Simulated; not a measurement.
# SbSiSc3, r2SCAN: a self-consistent calculation at fixed positions

Program: an electronic-structure code (development build), plane waves with its own PAW datasets. The cell is a known structure type with other elements put in, then strained and with its atoms displaced. It was generated, and needn't be a real material.

## Input

Lengths are in Å, energies in eV and positions fractional. Keys for the starting density, mixing and convergence are left out.

```yaml
crystal:
  lattice:
    - [4.654011, 0.124715, 0.081364]
    - [0.124715, 4.820559, 0.111831]
    - [0.081364, 0.111831, 4.730851]
  atoms:
    - { symbol: Sb, position: [0.017808, 0.973507, 0.964635] }
    - { symbol: Si, position: [0.488001, 0.520696, 0.539134] }
    - { symbol: Sc, position: [0.016359, 0.469156, 0.488949] }
    - { symbol: Sc, position: [0.492468, 0.010826, 0.516164] }
    - { symbol: Sc, position: [0.507091, 0.504946, 0.986215] }
kpoints:
  mp_grid: { grid: [4, 4, 4], shift: [0.0, 0.0, 0.5] }
magnetization:
  spin_polarized: false
scf:
  occupations: { method: fermi_dirac }
  lower_state_search: "off"
hamiltonian:
  pseudopotentials: { kind: paw }
  xc: r2scan
basis:
  ecutwfc: 500
```

## Result

- Free energy: -13560.7900 eV per cell, -2712.1580 eV per atom (its zero depends on the PAW datasets)
- Energy extrapolated to zero smearing: -13560.7345 eV per cell
- Valence electrons: 52
- k-points at the start of the run: 32
- Spin: not polarised

Electrons near each atom are the smooth valence density's integral over a sphere (radii in Å: Sb 1.40, Si 1.40, Sc 1.40). The spheres may overlap, only waves up to 11 Å⁻¹ are summed, and the values aren't ionic charges.

| Atom | Electrons |
|---|---|
| Sb 1 | 13.11 |
| Si 2 | 4.39 |
| Sc 3 | 9.80 |
| Sc 4 | 9.73 |
| Sc 5 | 9.85 |

Long-wave Fourier components of the smooth valence density, as its integral over the cell times exp(-iG·r), in electrons:

| h k l | d, Å | Re | Im |
|---|---|---|---|
| 0 1 0 | 4.812 | 0.66 | 0.35 |
| 0 0 1 | 4.725 | 0.51 | 4.29 |
| 1 0 0 | 4.647 | 0.60 | -2.42 |
| 0 1 1 | 3.451 | 3.66 | 5.80 |
| 1 1 0 | 3.432 | 4.63 | -0.58 |
| 1 0 1 | 3.369 | 4.42 | 0.34 |
| 0 1 -1 | 3.297 | 4.38 | 1.11 |
| 1 0 -1 | 3.260 | 3.81 | 0.46 |
| 1 -1 0 | 3.260 | 4.33 | -1.18 |
| 1 1 1 | 2.855 | 25.3 | 2.90 |
| 1 1 -1 | 2.705 | 24.3 | -1.86 |
| 1 -1 -1 | 2.693 | 23.0 | -5.61 |
| 1 -1 1 | 2.674 | 24.1 | -1.18 |
| 0 2 0 | 2.406 | 22.1 | 3.20 |

This state isn't known to be the ground state.
